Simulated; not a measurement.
# Sb, r2SCAN: a self-consistent calculation at fixed positions

Program: an electronic-structure code (development build), plane waves with its own PAW datasets. The cell matches entry 9013008 of the Crystallography Open Database, at 0.981 times its volume per atom.

## Input

Lengths are in Å, energies in eV and positions fractional. Keys for the starting density, mixing and convergence are left out.

```yaml
crystal:
  lattice:
    - [3.1402804, 0.0, 0.0]
    - [0.0, 3.1402804, 0.0]
    - [0.0, 0.0, 3.1402804]
  atoms:
    - { symbol: Sb, position: [0.0, 0.0, 0.0] }
kpoints:
  mp_grid: { grid: [6, 6, 6], shift: [0.5, 0.5, 0.5] }
magnetization:
  spin_polarized: false
scf:
  occupations: { method: fermi_dirac }
  lower_state_search: "off"
hamiltonian:
  pseudopotentials: { kind: paw }
  xc: r2scan
basis:
  ecutwfc: 500
```

## Result

- Free energy: -6498.9830 eV per cell, -6498.9830 eV per atom (its zero depends on the PAW datasets)
- Energy extrapolated to zero smearing: -6498.9661 eV per cell
- Valence electrons: 15
- k-points at the start of the run: 10
- Spin: not polarised

Electrons near each atom are the smooth valence density's integral over a sphere (radii in Å: Sb 1.40). The spheres may overlap, only waves up to 11 Å⁻¹ are summed, and the values aren't ionic charges.

| Atom | Electrons |
|---|---|
| Sb 1 | 12.98 |

Long-wave Fourier components of the smooth valence density, as its integral over the cell times exp(-iG·r), in electrons:

| h k l | d, Å | Re | Im |
|---|---|---|---|
| 0 0 1 | 3.140 | 9.16 | 0.00 |
| 0 1 0 | 3.140 | 9.16 | 0.00 |
| 1 0 0 | 3.140 | 9.16 | 0.00 |
| 0 1 1 | 2.220 | 6.59 | 0.00 |
| 0 1 -1 | 2.220 | 6.59 | 0.00 |
| 1 0 1 | 2.220 | 6.59 | 0.00 |
| 1 0 -1 | 2.220 | 6.59 | 0.00 |
| 1 1 0 | 2.220 | 6.59 | 0.00 |
| 1 -1 0 | 2.220 | 6.59 | 0.00 |
| 1 1 1 | 1.813 | 5.14 | 0.00 |
| 1 1 -1 | 1.813 | 5.14 | 0.00 |
| 1 -1 1 | 1.813 | 5.14 | 0.00 |
| 1 -1 -1 | 1.813 | 5.14 | 0.00 |
| 0 0 2 | 1.570 | 4.31 | 0.00 |

This state isn't known to be the ground state.
